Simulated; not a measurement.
# Fe8Sb8S8, a composed functional: a self-consistent calculation at fixed positions

Program: an electronic-structure code (development build), plane waves with its own PAW datasets. The cell is a slab in vacuum. It was generated, and needn't be a real material.

## Input

Lengths are in Å, energies in eV and positions fractional. Keys for the starting density, mixing and convergence are left out.

```yaml
crystal:
  lattice:
    - [6.032807, 0.0, 0.0]
    - [-0.048944, 6.124557, 0.0]
    - [0.0, 0.0, 18.492585]
  atoms:
    - { symbol: Fe, position: [0.005202, 0.373125, 0.058208] }
    - { symbol: Fe, position: [0.987857, 0.779317, 0.369916] }
    - { symbol: Fe, position: [0.454004, 0.44285, 0.248507] }
    - { symbol: Fe, position: [0.437159, 0.925725, 0.558952] }
    - { symbol: Fe, position: [0.010672, 0.009842, 0.233639] }
    - { symbol: Fe, position: [0.95005, 0.364262, 0.541738] }
    - { symbol: Fe, position: [0.486145, 0.882317, 0.06628] }
    - { symbol: Fe, position: [0.505155, 0.205462, 0.377385] }
    - { symbol: Sb, position: [0.112136, 0.390459, 0.195516] }
    - { symbol: Sb, position: [0.070836, 0.741576, 0.504708] }
    - { symbol: Sb, position: [0.61846, 0.530164, 0.114408] }
    - { symbol: Sb, position: [0.582983, 0.874378, 0.418325] }
    - { symbol: Sb, position: [0.861143, 0.007265, 0.105175] }
    - { symbol: Sb, position: [0.84967, 0.379077, 0.427698] }
    - { symbol: Sb, position: [0.353262, 0.889253, 0.19624] }
    - { symbol: Sb, position: [0.354631, 0.254069, 0.496032] }
    - { symbol: S, position: [0.143579, 0.749238, 0.038971] }
    - { symbol: S, position: [0.12285, 0.126434, 0.359887] }
    - { symbol: S, position: [0.630364, 0.134695, 0.260313] }
    - { symbol: S, position: [0.587267, 0.565342, 0.559514] }
    - { symbol: S, position: [0.85165, 0.615838, 0.254731] }
    - { symbol: S, position: [0.836297, 0.05236, 0.571704] }
    - { symbol: S, position: [0.360506, 0.206447, 0.041518] }
    - { symbol: S, position: [0.318945, 0.592682, 0.348025] }
kpoints:
  mp_grid: { grid: [3, 3, 1], shift: [0.0, 0.0, 0.0] }
magnetization:
  spin_polarized: false
scf:
  occupations: { method: fermi_dirac }
  lower_state_search: "off"
hamiltonian:
  pseudopotentials: { kind: paw }
  xc: { exchange: pbe, correlation: lyp }
basis:
  ecutwfc: 420
```

## Result

- Free energy: -94912.4642 eV per cell, -3954.6860 eV per atom (its zero depends on the PAW datasets)
- Energy extrapolated to zero smearing: -94912.0965 eV per cell
- Valence electrons: 296
- k-points at the start of the run: 5
- Spin: not polarised

Electrons near each atom are the smooth valence density's integral over a sphere (radii in Å: Fe 1.40, Sb 1.40, S 1.32). The spheres may overlap, only waves up to 11 Å⁻¹ are summed, and the values aren't ionic charges.

| Atom | Electrons |
|---|---|
| Fe 1 | 15.56 |
| Fe 2 | 15.86 |
| Fe 3 | 16.16 |
| Fe 4 | 15.63 |
| Fe 5 | 16.00 |
| Fe 6 | 16.26 |
| Fe 7 | 16.11 |
| Fe 8 | 16.35 |
| Sb 9 | 13.40 |
| Sb 10 | 13.20 |
| Sb 11 | 13.13 |
| Sb 12 | 13.29 |
| Sb 13 | 13.23 |
| Sb 14 | 13.39 |
| Sb 15 | 13.25 |
| Sb 16 | 13.33 |
| S 17 | 5.28 |
| S 18 | 5.43 |
| S 19 | 5.50 |
| S 20 | 5.25 |
| S 21 | 5.39 |
| S 22 | 5.37 |
| S 23 | 5.29 |
| S 24 | 5.40 |

Long-wave Fourier components of the smooth valence density, as the integral over the cell of the density times exp(-iG·r), in electrons:

| h k l | d, Å | Re | Im |
|---|---|---|---|
| 0 0 1 | 18.493 | -51.2 | -136 |
| 0 0 2 | 9.246 | 46.0 | -36.3 |
| 0 0 3 | 6.164 | -37.9 | -20.9 |
| 0 1 0 | 6.125 | 11.0 | -9.32 |
| 1 0 0 | 6.033 | 1.25 | -6.54 |
| 0 1 1 | 5.814 | -6.81 | 2.94 |
| 0 1 -1 | 5.814 | 1.92 | 8.73 |
| 1 0 1 | 5.735 | -4.09 | -2.85 |
| 1 0 -1 | 5.735 | 6.60 | -1.70 |
| 0 1 2 | 5.106 | 3.59 | -2.86 |
| 0 1 -2 | 5.106 | -0.52 | 0.93 |
| 1 0 2 | 5.052 | -1.38 | 5.88 |
| 1 0 -2 | 5.052 | 5.64 | 9.88 |
| 0 0 4 | 4.623 | 10.4 | -33.5 |

This state isn't known to be the ground state. Spin polarisation was switched off, and a magnetic state may lie much lower.
